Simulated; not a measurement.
# Sb2Na2Ti2O, r2SCAN: a self-consistent calculation at fixed positions

Program: an electronic-structure code (development build), plane waves with its own PAW datasets. The cell is strained, with displaced atoms. It was generated, and needn't be a real material.

## Input

Lengths are in Å, energies in eV and positions fractional. Keys for the starting density, mixing and convergence are left out.

```yaml
crystal:
  lattice:
    - [-0.046392, 4.163011, 0.16043]
    - [4.35822, -0.046392, -0.009682]
    - [2.175216, 1.738464, -8.45416]
  atoms:
    - { symbol: Sb, position: [0.12047, 0.117115, 0.759767] }
    - { symbol: Sb, position: [0.870305, 0.881967, 0.240429] }
    - { symbol: Na, position: [0.317362, 0.313735, 0.363082] }
    - { symbol: Na, position: [0.680073, 0.674497, 0.636739] }
    - { symbol: Ti, position: [0.496245, 0.009165, 0.997583] }
    - { symbol: Ti, position: [0.000201, 0.489641, 0.003196] }
    - { symbol: O, position: [0.489895, 0.496724, 0.000847] }
kpoints:
  mp_grid: { grid: [5, 4, 2], shift: [0.5, 0.0, 0.0] }
magnetization:
  spin_polarized: false
scf:
  occupations: { method: fermi_dirac }
  lower_state_search: "off"
hamiltonian:
  pseudopotentials: { kind: paw }
  xc: r2scan
total_charge: 1
basis:
  ecutwfc: 500
```

## Result

- Free energy: -21566.6102 eV per cell, -3080.9443 eV per atom (its zero depends on the PAW datasets)
- Energy extrapolated to zero smearing: -21566.5532 eV per cell
- Valence electrons: 77
- k-points at the start of the run: 22
- Spin: not polarised

Electrons near each atom are the smooth valence density's integral over a sphere (radii in Å: Sb 1.40, Na 1.40, Ti 1.40, O 0.95). The spheres may overlap, only waves up to 11 Å⁻¹ are summed, and the values aren't ionic charges.

| Atom | Electrons |
|---|---|
| Sb 1 | 13.14 |
| Sb 2 | 13.14 |
| Na 3 | 8.20 |
| Na 4 | 8.20 |
| Ti 5 | 10.71 |
| Ti 6 | 10.77 |
| O 7 | 5.67 |

Long-wave Fourier components of the smooth valence density, as its integral over the cell times exp(-iG·r), in electrons:

| h k l | d, Å | Re | Im |
|---|---|---|---|
| 0 0 1 | 8.511 | 18.5 | -0.09 |
| 0 0 2 | 4.255 | -1.56 | -0.12 |
| 0 1 1 | 4.225 | 4.89 | -1.07 |
| 0 1 0 | 4.218 | 5.18 | -1.41 |
| 1 0 0 | 4.107 | 4.38 | -0.14 |
| 1 0 1 | 3.966 | 5.08 | -0.41 |
| 1 0 -1 | 3.480 | -4.55 | -0.55 |
| 0 1 2 | 3.461 | -4.31 | 0.01 |
| 0 1 -1 | 3.450 | -3.71 | -0.95 |
| 1 0 2 | 3.236 | -3.00 | -1.18 |
| 1 -1 0 | 3.039 | 21.4 | 0.18 |
| 1 1 1 | 2.975 | 21.1 | 1.33 |
| 1 -1 -1 | 2.916 | -18.1 | 0.34 |
| 1 1 0 | 2.855 | -17.1 | -0.19 |

This state isn't known to be the ground state.
